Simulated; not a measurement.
# Cd2Ag4, r2SCAN: a self-consistent calculation at fixed positions

Program: an electronic-structure code (development build), plane waves with its own PAW datasets. The cell is a known structure type with other elements put in, then strained and with its atoms displaced. It was generated, and needn't be a real material.

## Input

Lengths are in Å, energies in eV and positions fractional. Keys for the starting density, mixing and convergence are left out.

```yaml
crystal:
  lattice:
    - [0.00735, 4.000906, 4.057547]
    - [4.051056, -0.048826, 4.113724]
    - [4.0194, 4.025426, -0.01717]
  atoms:
    - { symbol: Cd, position: [0.354, 0.388011, 0.38618] }
    - { symbol: Cd, position: [0.646052, 0.62171, 0.643136] }
    - { symbol: Ag, position: [0.954648, 0.056422, 0.962927] }
    - { symbol: Ag, position: [0.491961, 0.973298, 0.008183] }
    - { symbol: Ag, position: [0.960888, 0.995759, 0.501216] }
    - { symbol: Ag, position: [0.020676, 0.519677, 0.001095] }
kpoints:
  mp_grid: { grid: [4, 4, 4], shift: [0.0, 0.0, 0.5] }
magnetization:
  spin_polarized: false
scf:
  occupations: { method: cold, width: 0.0271 }
  lower_state_search: "off"
hamiltonian:
  pseudopotentials: { kind: paw }
  xc: r2scan
basis:
  ecutwfc: 500
```

## Result

- Free energy: -46951.3917 eV per cell, -7825.2319 eV per atom (its zero depends on the PAW datasets)
- Energy extrapolated to zero smearing: -46951.3917 eV per cell
- Valence electrons: 116
- k-points at the start of the run: 32
- Spin: not polarised

Electrons near each atom are the smooth valence density's integral over a sphere (radii in Å: Cd 1.40, Ag 1.40). The spheres may overlap, only waves up to 11 Å⁻¹ are summed, and the values aren't ionic charges.

| Atom | Electrons |
|---|---|
| Cd 1 | 18.55 |
| Cd 2 | 18.57 |
| Ag 3 | 18.04 |
| Ag 4 | 18.03 |
| Ag 5 | 18.03 |
| Ag 6 | 18.00 |

Long-wave Fourier components of the smooth valence density, as its integral over the cell times exp(-iG·r), in electrons:

| h k l | d, Å | Re | Im |
|---|---|---|---|
| 0 1 0 | 4.734 | 5.95 | 0.28 |
| 0 0 1 | 4.685 | 8.37 | 5.00 |
| 1 1 1 | 4.659 | -4.98 | -3.28 |
| 1 0 0 | 4.648 | 10.2 | 5.47 |
| 1 1 0 | 4.094 | -2.32 | 3.62 |
| 1 0 1 | 4.037 | -6.53 | 2.31 |
| 0 1 1 | 4.031 | 0.83 | 1.48 |
| 0 1 -1 | 2.901 | 23.9 | -1.53 |
| 1 2 1 | 2.886 | -25.7 | -10.5 |
| 1 -1 0 | 2.861 | 22.9 | 12.2 |
| 1 0 -1 | 2.859 | 26.1 | -2.78 |
| 2 1 1 | 2.849 | -24.1 | 9.67 |
| 1 1 2 | 2.844 | -26.0 | 15.1 |
| 1 2 0 | 2.482 | 37.0 | -10.3 |

This state isn't known to be the ground state.
